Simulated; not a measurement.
# Cu2O4Rb2, PBE +U: a self-consistent calculation at fixed positions

Program: an electronic-structure code (development build), plane waves with its own PAW datasets. The cell matches entry 1527506 of the Crystallography Open Database, at 1.002 times its volume per atom.

## Input

Lengths are in Å, energies in eV and positions fractional. Keys for the starting density, mixing and convergence are left out.

```yaml
crystal:
  lattice:
    - [2.39163881, 6.01412103, 0.0]
    - [2.39163881, -6.01412103, 0.0]
    - [0.0, 0.0, -5.43372333]
  atoms:
    - { symbol: Cu, position: [0.0, 0.0, 0.75] }
    - { symbol: Cu, position: [0.0, 0.0, 0.25] }
    - { symbol: O, position: [0.104, 0.896, 0.0] }
    - { symbol: O, position: [0.896, 0.104, 0.5] }
    - { symbol: O, position: [0.896, 0.104, 0.0] }
    - { symbol: O, position: [0.104, 0.896, 0.5] }
    - { symbol: Rb, position: [0.308, 0.692, 0.75] }
    - { symbol: Rb, position: [0.692, 0.308, 0.25] }
kpoints:
  mp_grid: { grid: [4, 4, 4], shift: [0.5, 0.5, 0.5] }
magnetization:
  spin_polarized: true
scf:
  occupations: { method: cold, width: 0.0519 }
hamiltonian:
  pseudopotentials: { kind: paw }
  xc: pbe
  hubbard:
    projectors: all-electron-ortho-atomic
    sites: [{ species: Cu, l: d, u_eff: 2.58 }]
basis:
  ecutwfc: 420
```

## Result

- Free energy: -22051.4551 eV per cell, -2756.4319 eV per atom (its zero depends on the PAW datasets)
- Energy extrapolated to zero smearing: -22051.4551 eV per cell
- Valence electrons: 80
- k-points at the start of the run: 12
- Spin: collinear, with every site's spin moment under 0.01 μB

Electrons near each atom are the smooth valence density's integral over a sphere (radii in Å: Cu 1.40, O 0.95, Rb 1.40). The spheres may overlap, only waves up to 11 Å⁻¹ are summed, and the values aren't ionic charges.

| Atom | Electrons |
|---|---|
| Cu 1 | 19.78 |
| Cu 2 | 19.78 |
| O 3 | 5.61 |
| O 4 | 5.61 |
| O 5 | 5.61 |
| O 6 | 5.61 |
| Rb 7 | 7.50 |
| Rb 8 | 7.50 |

Long-wave Fourier components of the smooth valence density, as its integral over the cell times exp(-iG·r), in electrons:

| h k l | d, Å | Re | Im |
|---|---|---|---|
| 1 -1 0 | 6.014 | 30.2 | 0.00 |
| 0 1 0 | 4.445 | 45.6 | 0.00 |
| 1 0 0 | 4.445 | 45.6 | 0.00 |
| 1 -1 1 | 4.032 | -7.56 | 0.00 |
| 1 -1 -1 | 4.032 | 7.56 | 0.00 |
| 0 1 1 | 3.440 | -9.20 | 0.00 |
| 0 1 -1 | 3.440 | 9.20 | 0.00 |
| 1 0 1 | 3.440 | 9.20 | 0.00 |
| 1 0 -1 | 3.440 | -9.20 | 0.00 |
| 1 -2 0 | 3.073 | 29.7 | 0.00 |
| 2 -1 0 | 3.073 | 29.7 | 0.00 |
| 2 -2 0 | 3.007 | 14.0 | 0.00 |
| 0 0 2 | 2.717 | -17.9 | 0.00 |
| 1 -2 1 | 2.675 | -3.30 | 0.00 |

This state isn't known to be the ground state.
